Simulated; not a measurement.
# NTb, PBE with spin-orbit coupling: a self-consistent calculation at fixed positions

Program: an electronic-structure code (development build), plane waves with its own PAW datasets. The cell is a known structure type with other elements put in, then strained and with its atoms displaced. It was generated, and needn't be a real material.

## Input

Lengths are in Å, energies in eV and positions fractional. Keys for the starting density, mixing and convergence are left out.

```yaml
crystal:
  lattice:
    - [0.00017, 2.463884, 2.473605]
    - [2.479299, -0.007766, 2.481541]
    - [2.472159, 2.464679, -0.000626]
  atoms:
    - { symbol: "N", position: [0.015152, 0.989349, 0.968083] }
    - { symbol: Tb, position: [0.492047, 0.427257, 0.599318], spin: 6, spin_axis: [5.0e-05, 0.70571, 0.7085] }
kpoints:
  mp_grid: { grid: [6, 6, 6], shift: [0.0, 0.5, 0.0] }
magnetization:
  noncollinear: true
  spin_orbit: true
scf:
  occupations: { method: cold, width: 0.2863 }
hamiltonian:
  pseudopotentials: { kind: paw_fr }
  xc: pbe
basis:
  ecutwfc: 420
```

## Result

- Free energy: -10341.8228 eV per cell, -5170.9114 eV per atom (its zero depends on the PAW datasets)
- Energy extrapolated to zero smearing: -10341.7967 eV per cell
- Valence electrons: 24
- k-points at the start of the run: 216
- Spin: spinor wavefunctions
- Total spin moment of the cell: about (-1.0, 5.7, 1.4) μB

Electrons near each atom are the smooth valence density's integral over a sphere (radii in Å: N 1.02, Tb 1.40). The spheres may overlap, only waves up to 11 Å⁻¹ are summed, and the values aren't ionic charges. The spin moments are the program's own, under a smooth weight round each atom that overlaps its neighbours', so an atom can show some of a neighbour's spin and they needn't add up to the total.

| Atom | Electrons | Spin moment (x, y, z), μB |
|---|---|---|
| N 1 | 4.85 | -0.03, 0.15, 0.04 |
| Tb 2 | 16.96 | -0.98, 5.44, 1.30 |

Long-wave Fourier components of the smooth valence density, as its integral over the cell times exp(-iG·r), in electrons:

| h k l | d, Å | Re | Im |
|---|---|---|---|
| 0 1 0 | 2.865 | -6.61 | -4.69 |
| 0 0 1 | 2.854 | -5.71 | 7.18 |
| 1 1 1 | 2.853 | -7.70 | 1.87 |
| 1 0 0 | 2.853 | -7.73 | -0.87 |
| 1 1 0 | 2.478 | 11.4 | 4.62 |
| 0 1 1 | 2.476 | 12.4 | -0.83 |
| 1 0 1 | 2.468 | 11.0 | -4.93 |
| 1 2 1 | 1.754 | 7.32 | 2.42 |
| 0 1 -1 | 1.752 | 4.43 | 5.24 |
| 1 -1 0 | 1.750 | 7.17 | -2.68 |
| 1 0 -1 | 1.749 | 6.28 | 3.39 |
| 2 1 1 | 1.746 | 7.63 | -0.29 |
| 1 1 2 | 1.745 | 5.95 | -3.58 |
| 1 2 0 | 1.497 | -1.64 | -3.74 |

This state isn't known to be the ground state. An open f shell has many self-consistent states, and a run often ends in a higher one.
